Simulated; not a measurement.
# Mo4S8Ge, PBEsol: a self-consistent calculation at fixed positions

Program: an electronic-structure code (development build), plane waves with its own PAW datasets. The cell is a known structure type with other elements put in, at an estimated volume. It was generated, and needn't be a real material.

## Input

Lengths are in Å, energies in eV and positions fractional. Keys for the starting density, mixing and convergence are left out.

```yaml
crystal:
  lattice:
    - [0.0, 4.942932, 4.942932]
    - [4.942932, 0.0, 4.942932]
    - [4.942932, 4.942932, 0.0]
  atoms:
    - { symbol: Mo, position: [0.3974, 0.3974, 0.3974] }
    - { symbol: Mo, position: [0.8078, 0.3974, 0.3974] }
    - { symbol: Mo, position: [0.3974, 0.3974, 0.8078] }
    - { symbol: Mo, position: [0.3974, 0.8078, 0.3974] }
    - { symbol: S, position: [0.6343, 0.6343, 0.6343] }
    - { symbol: S, position: [0.0971, 0.6343, 0.6343] }
    - { symbol: S, position: [0.6343, 0.6343, 0.0971] }
    - { symbol: S, position: [0.6343, 0.0971, 0.6343] }
    - { symbol: S, position: [0.135, 0.135, 0.135] }
    - { symbol: S, position: [0.595, 0.135, 0.135] }
    - { symbol: S, position: [0.135, 0.135, 0.595] }
    - { symbol: S, position: [0.135, 0.595, 0.135] }
    - { symbol: Ge, position: [0.0, 0.0, 0.0] }
kpoints:
  mp_grid: { grid: [3, 3, 3], shift: [0.0, 0.0, 0.0] }
magnetization:
  spin_polarized: false
scf:
  occupations: { method: fermi_dirac, width: 0.0267 }
  lower_state_search: "off"
hamiltonian:
  pseudopotentials: { kind: paw }
  xc: pbesol
total_charge: 2
basis:
  ecutwfc: 420
```

## Result

- Free energy: -30952.4872 eV per cell, -2380.9606 eV per atom (its zero depends on the PAW datasets)
- Energy extrapolated to zero smearing: -30952.4645 eV per cell
- Valence electrons: 116
- k-points at the start of the run: 4
- Spin: not polarised

Electrons near each atom are the smooth valence density's integral over a sphere (radii in Å: Mo 1.40, S 1.32, Ge 1.40). The spheres may overlap, only waves up to 11 Å⁻¹ are summed, and the values aren't ionic charges.

| Atom | Electrons |
|---|---|
| Mo 1 | 12.66 |
| Mo 2 | 12.66 |
| Mo 3 | 12.66 |
| Mo 4 | 12.66 |
| S 5 | 5.38 |
| S 6 | 5.38 |
| S 7 | 5.38 |
| S 8 | 5.38 |
| S 9 | 5.27 |
| S 10 | 5.27 |
| S 11 | 5.27 |
| S 12 | 5.27 |
| Ge 13 | 12.99 |

Long-wave Fourier components of the smooth valence density, as its integral over the cell times exp(-iG·r), in electrons:

| h k l | d, Å | Re | Im |
|---|---|---|---|
| 0 1 0 | 5.708 | -11.6 | -10.0 |
| 1 0 0 | 5.708 | -11.6 | -10.0 |
| 1 1 1 | 5.708 | -11.6 | 10.0 |
| 0 0 1 | 5.708 | -11.6 | -10.0 |
| 0 1 1 | 4.943 | 19.8 | 0.00 |
| 1 0 1 | 4.943 | 19.8 | 0.00 |
| 1 1 0 | 4.943 | 19.8 | 0.00 |
| 0 1 -1 | 3.495 | 13.3 | 0.00 |
| 1 0 -1 | 3.495 | 13.3 | 0.00 |
| 1 1 2 | 3.495 | 13.3 | 0.00 |
| 1 2 1 | 3.495 | 13.3 | 0.00 |
| 1 -1 0 | 3.495 | 13.3 | 0.00 |
| 2 1 1 | 3.495 | 13.3 | 0.00 |
| 0 1 2 | 2.981 | 16.3 | -10.2 |

This state isn't known to be the ground state.
